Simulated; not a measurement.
# Co2Sb2S2, B3LYP: a self-consistent calculation at fixed positions

Program: an electronic-structure code (development build), plane waves with its own PAW datasets. The cell is strained, with displaced atoms. It was generated, and needn't be a real material.

## Input

Lengths are in Å, energies in eV and positions fractional. Keys for the starting density, mixing and convergence are left out.

```yaml
crystal:
  lattice:
    - [4.818443, -0.00335, -0.009507]
    - [-0.004022, 5.853893, 0.00191]
    - [-0.007039, 0.001178, 3.619412]
  atoms:
    - { symbol: Co, position: [0.275848, 0.985701, 0.028405], spin: 3.0 }
    - { symbol: Co, position: [0.737076, 0.491676, 0.485739], spin: 3.0 }
    - { symbol: Sb, position: [0.045343, 0.375889, 0.007801], spin: 0.0 }
    - { symbol: Sb, position: [0.957075, 0.874512, 0.522895], spin: 0.0 }
    - { symbol: S, position: [0.43381, 0.64696, 0.992287], spin: 0.0 }
    - { symbol: S, position: [0.512945, 0.128392, 0.496605], spin: 0.0 }
kpoints:
  mp_grid: { grid: [2, 2, 3], shift: [0, 0, 0] }
magnetization:
  spin_polarized: true
scf:
  occupations: { method: fermi_dirac, width: 0.065 }
hamiltonian:
  pseudopotentials: { kind: paw }
  xc: b3lyp
basis:
  ecutwfc: 420
```

## Result

The hybrid ran on the mesh above. Its free energy and density were then corrected to a 4×3×5 mesh, by adding the change that a BLYP run showed between the two meshes.

- Free energy: -25076.2368 eV per cell, -4179.3728 eV per atom (its zero depends on the PAW datasets)
- Valence electrons: 76
- k-points at the start of the run: 8
- Spin: collinear, with every site's spin moment under 0.01 μB

Electrons near each atom are the smooth valence density's integral over a sphere (radii in Å: Co 1.39, Sb 1.40, S 1.32). The spheres may overlap, only waves up to 11 Å⁻¹ are summed, and the values aren't ionic charges.

| Atom | Electrons |
|---|---|
| Co 1 | 17.45 |
| Co 2 | 17.03 |
| Sb 3 | 13.33 |
| Sb 4 | 13.28 |
| S 5 | 5.56 |
| S 6 | 5.50 |

Long-wave Fourier components of the smooth valence density, as its integral over the cell times exp(-iG·r), in electrons:

| h k l | d, Å | Re | Im |
|---|---|---|---|
| 0 1 0 | 5.854 | 0.30 | 1.03 |
| 1 0 0 | 4.818 | 10.9 | -1.42 |
| 1 -1 0 | 3.723 | -0.94 | -22.4 |
| 1 1 0 | 3.718 | -2.34 | -22.6 |
| 0 0 1 | 3.619 | -0.07 | -2.65 |
| 0 1 1 | 3.079 | 7.90 | -6.80 |
| 0 1 -1 | 3.078 | 10.3 | -6.76 |
| 0 2 0 | 2.927 | 24.1 | 16.0 |
| 1 0 -1 | 2.899 | 0.73 | -31.6 |
| 1 0 1 | 2.889 | -2.21 | -29.2 |
| 1 -1 -1 | 2.599 | -9.32 | 12.6 |
| 1 1 -1 | 2.597 | -5.70 | -13.8 |
| 1 -1 1 | 2.591 | -13.9 | 16.0 |
| 1 1 1 | 2.590 | -14.1 | -11.8 |

This state isn't known to be the ground state. A hybrid can settle in a wrong state on a partly filled d or f shell, so these values are doubtful.
